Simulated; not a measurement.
# Te4Sb2Ag2, r2SCAN: a self-consistent calculation at fixed positions

Program: an electronic-structure code (development build), plane waves with its own PAW datasets. The cell is a known structure type with other elements put in, at an estimated volume, with no exact symmetry. It was generated, and needn't be a real material.

## Input

Lengths are in Å, energies in eV and positions fractional. Keys for the starting density, mixing and convergence are left out.

```yaml
crystal:
  lattice:
    - [8.36951919, -0.07216647, 0.00477698]
    - [-0.03608324, 4.21935568, 0.02222334]
    - [0.00337777, 0.03142948, 6.32800001]
  atoms:
    - { symbol: Te, position: [0.989699, 0.931502, 0.96608] }
    - { symbol: Te, position: [0.507184, 0.0451, 0.984539] }
    - { symbol: Te, position: [0.250452, 0.499036, 0.498422] }
    - { symbol: Te, position: [0.769138, 0.414587, 0.537641] }
    - { symbol: Sb, position: [0.013974, 0.054563, 0.530905] }
    - { symbol: Sb, position: [0.468494, 0.03365, 0.477602] }
    - { symbol: Ag, position: [0.212782, 0.473791, 0.983238] }
    - { symbol: Ag, position: [0.741367, 0.455077, 0.965543] }
kpoints:
  mp_grid: { grid: [2, 4, 3], shift: [0.5, 0.0, 0.5] }
magnetization:
  spin_polarized: false
scf:
  occupations: { method: fermi_dirac, width: 0.0624 }
  lower_state_search: "off"
hamiltonian:
  pseudopotentials: { kind: paw }
  xc: r2scan
basis:
  ecutwfc: 500
```

## Result

- Free energy: -56184.1056 eV per cell, -7023.0132 eV per atom (its zero depends on the PAW datasets)
- Energy extrapolated to zero smearing: -56184.0779 eV per cell
- Valence electrons: 132
- k-points at the start of the run: 12
- Spin: not polarised

Electrons near each atom are the smooth valence density's integral over a sphere (radii in Å: Te 1.40, Sb 1.40, Ag 1.40). The spheres may overlap, only waves up to 11 Å⁻¹ are summed, and the values aren't ionic charges.

| Atom | Electrons |
|---|---|
| Te 1 | 14.16 |
| Te 2 | 14.10 |
| Te 3 | 14.23 |
| Te 4 | 14.21 |
| Sb 5 | 13.19 |
| Sb 6 | 13.04 |
| Ag 7 | 17.97 |
| Ag 8 | 18.09 |

Long-wave Fourier components of the smooth valence density, as the integral over the cell of the density times exp(-iG·r), in electrons:

| h k l | d, Å | Re | Im |
|---|---|---|---|
| 1 0 0 | 8.369 | 5.07 | -1.90 |
| 0 0 1 | 6.328 | 8.53 | 13.6 |
| 1 0 1 | 5.050 | -4.26 | 11.3 |
| 1 0 -1 | 5.044 | 6.34 | -0.70 |
| 0 1 0 | 4.219 | -8.23 | -17.3 |
| 2 0 0 | 4.184 | -7.41 | -2.83 |
| 1 -1 0 | 3.793 | -11.0 | -5.52 |
| 1 1 0 | 3.741 | 1.90 | 5.33 |
| 0 1 1 | 3.527 | -4.47 | 3.04 |
| 0 1 -1 | 3.494 | -8.57 | 8.78 |
| 2 0 1 | 3.492 | -2.12 | -14.7 |
| 2 0 -1 | 3.488 | -4.19 | -9.23 |
| 1 -1 -1 | 3.266 | -2.30 | -8.06 |
| 1 -1 1 | 3.241 | 4.39 | -4.40 |

This state isn't known to be the ground state.
